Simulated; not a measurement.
# BYbRh3, a composed functional: a self-consistent calculation at fixed positions

Program: an electronic-structure code (development build), plane waves with its own PAW datasets. The cell is strained, with displaced atoms. It was generated, and needn't be a real material.

## Input

Lengths are in Å, energies in eV and positions fractional. Keys for the starting density, mixing and convergence are left out.

```yaml
crystal:
  lattice:
    - [4.131372, -0.027534, -0.031966]
    - [-0.027534, 4.246319, -0.070776]
    - [-0.031966, -0.070776, 4.193216]
  atoms:
    - { symbol: B, position: [0.505164, 0.499641, 0.46154] }
    - { symbol: Yb, position: [0.053989, 0.982898, 0.012883] }
    - { symbol: Rh, position: [0.015619, 0.523377, 0.498938] }
    - { symbol: Rh, position: [0.558299, 0.984283, 0.491934] }
    - { symbol: Rh, position: [0.463407, 0.457852, 0.988991] }
kpoints:
  mp_grid: { grid: [4, 4, 4], shift: [0.0, 0.0, 0.0] }
magnetization:
  spin_polarized: false
scf:
  occupations: { method: fermi_dirac }
  lower_state_search: "off"
hamiltonian:
  pseudopotentials: { kind: paw }
  xc:
    exchange: { pbe: { weight: 1.0, kappa: 0.836, mu: 0.1768 } }
    correlation: lda
basis:
  ecutwfc: 420
```

## Result

- Free energy: -33245.8378 eV per cell, -6649.1676 eV per atom (its zero depends on the PAW datasets)
- Energy extrapolated to zero smearing: -33245.6891 eV per cell
- Valence electrons: 78
- k-points at the start of the run: 36
- Spin: not polarised

Electrons near each atom are the smooth valence density's integral over a sphere (radii in Å: B 1.15, Yb 1.40, Rh 1.40). The spheres may overlap, only waves up to 11 Å⁻¹ are summed, and the values aren't ionic charges.

| Atom | Electrons |
|---|---|
| B 1 | 3.44 |
| Yb 2 | 22.24 |
| Rh 3 | 16.54 |
| Rh 4 | 16.46 |
| Rh 5 | 16.53 |

Long-wave Fourier components of the smooth valence density, as the integral over the cell of the density times exp(-iG·r), in electrons:

| h k l | d, Å | Re | Im |
|---|---|---|---|
| 0 1 0 | 4.244 | 4.44 | 1.86 |
| 0 0 1 | 4.191 | 4.00 | -1.91 |
| 1 0 0 | 4.131 | 4.08 | -5.93 |
| 0 1 -1 | 3.034 | 6.82 | -1.57 |
| 1 -1 0 | 2.980 | 6.56 | -3.20 |
| 1 0 -1 | 2.965 | 5.69 | -9.47 |
| 1 1 0 | 2.940 | 5.96 | 6.61 |
| 0 1 1 | 2.933 | 7.51 | -5.75 |
| 1 0 1 | 2.919 | 5.51 | -11.7 |
| 1 1 -1 | 2.447 | 38.0 | -3.17 |
| 1 -1 1 | 2.443 | 36.9 | -10.1 |
| 1 -1 -1 | 2.415 | 37.0 | -9.59 |
| 1 1 1 | 2.369 | 35.9 | -3.76 |
| 0 2 0 | 2.122 | 33.4 | 5.70 |

This state isn't known to be the ground state.
